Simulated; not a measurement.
# In2LiRu, HSE06: a self-consistent calculation at fixed positions

Program: an electronic-structure code (development build), plane waves with its own PAW datasets. The cell is strained, with displaced atoms. It was generated, and needn't be a real material.

## Input

Lengths are in Å, energies in eV and positions fractional. Keys for the starting density, mixing and convergence are left out.

```yaml
crystal:
  lattice:
    - [0.099996, 3.223053, 3.141735]
    - [3.33193, 0.055231, 3.1865]
    - [3.361982, 3.297869, 0.02518]
  atoms:
    - { symbol: In, position: [0.25386, 0.249273, 0.247718] }
    - { symbol: In, position: [0.758195, 0.747859, 0.744857] }
    - { symbol: Li, position: [0.995912, 0.00883, 0.010848] }
    - { symbol: Ru, position: [0.486565, 0.531074, 0.481141] }
kpoints:
  mp_grid: { grid: [3, 3, 3], shift: [0, 0, 0] }
magnetization:
  spin_polarized: false
scf:
  occupations: { method: fermi_dirac }
hamiltonian:
  pseudopotentials: { kind: paw }
  xc: hse06
basis:
  ecutwfc: 420
```

## Result

The hybrid ran on the mesh above. Its free energy and density were then corrected to a 5×5×5 mesh, by adding the change that a PBE run showed between the two meshes.

- Free energy: -17289.2507 eV per cell, -4322.3127 eV per atom (its zero depends on the PAW datasets)
- Valence electrons: 45
- k-points at the start of the run: 14
- Spin: not polarised

Electrons near each atom are the smooth valence density's integral over a sphere (radii in Å: In 1.40, Li 1.40, Ru 1.40). The spheres may overlap, only waves up to 11 Å⁻¹ are summed, and the values aren't ionic charges.

| Atom | Electrons |
|---|---|
| In 1 | 11.59 |
| In 2 | 11.59 |
| Li 3 | 2.93 |
| Ru 4 | 15.24 |

Long-wave Fourier components of the smooth valence density, as its integral over the cell times exp(-iG·r), in electrons:

| h k l | d, Å | Re | Im |
|---|---|---|---|
| 1 1 1 | 3.791 | -9.54 | -0.31 |
| 0 0 1 | 3.753 | -9.55 | -1.54 |
| 0 1 0 | 3.710 | -9.25 | 2.15 |
| 1 0 0 | 3.641 | -8.99 | -0.93 |
| 0 1 1 | 3.294 | -3.85 | -1.60 |
| 1 0 1 | 3.231 | -3.96 | 2.27 |
| 1 1 0 | 3.151 | -3.73 | -0.73 |
| 1 1 2 | 2.354 | 20.6 | 0.86 |
| 1 2 1 | 2.302 | 20.0 | -1.53 |
| 0 1 -1 | 2.264 | 19.4 | -2.28 |
| 1 -1 0 | 2.262 | 19.4 | 1.52 |
| 1 0 -1 | 2.253 | 19.6 | -0.77 |
| 2 1 1 | 2.248 | 19.5 | 0.04 |
| 1 2 2 | 2.008 | -4.46 | 0.09 |

This state isn't known to be the ground state.
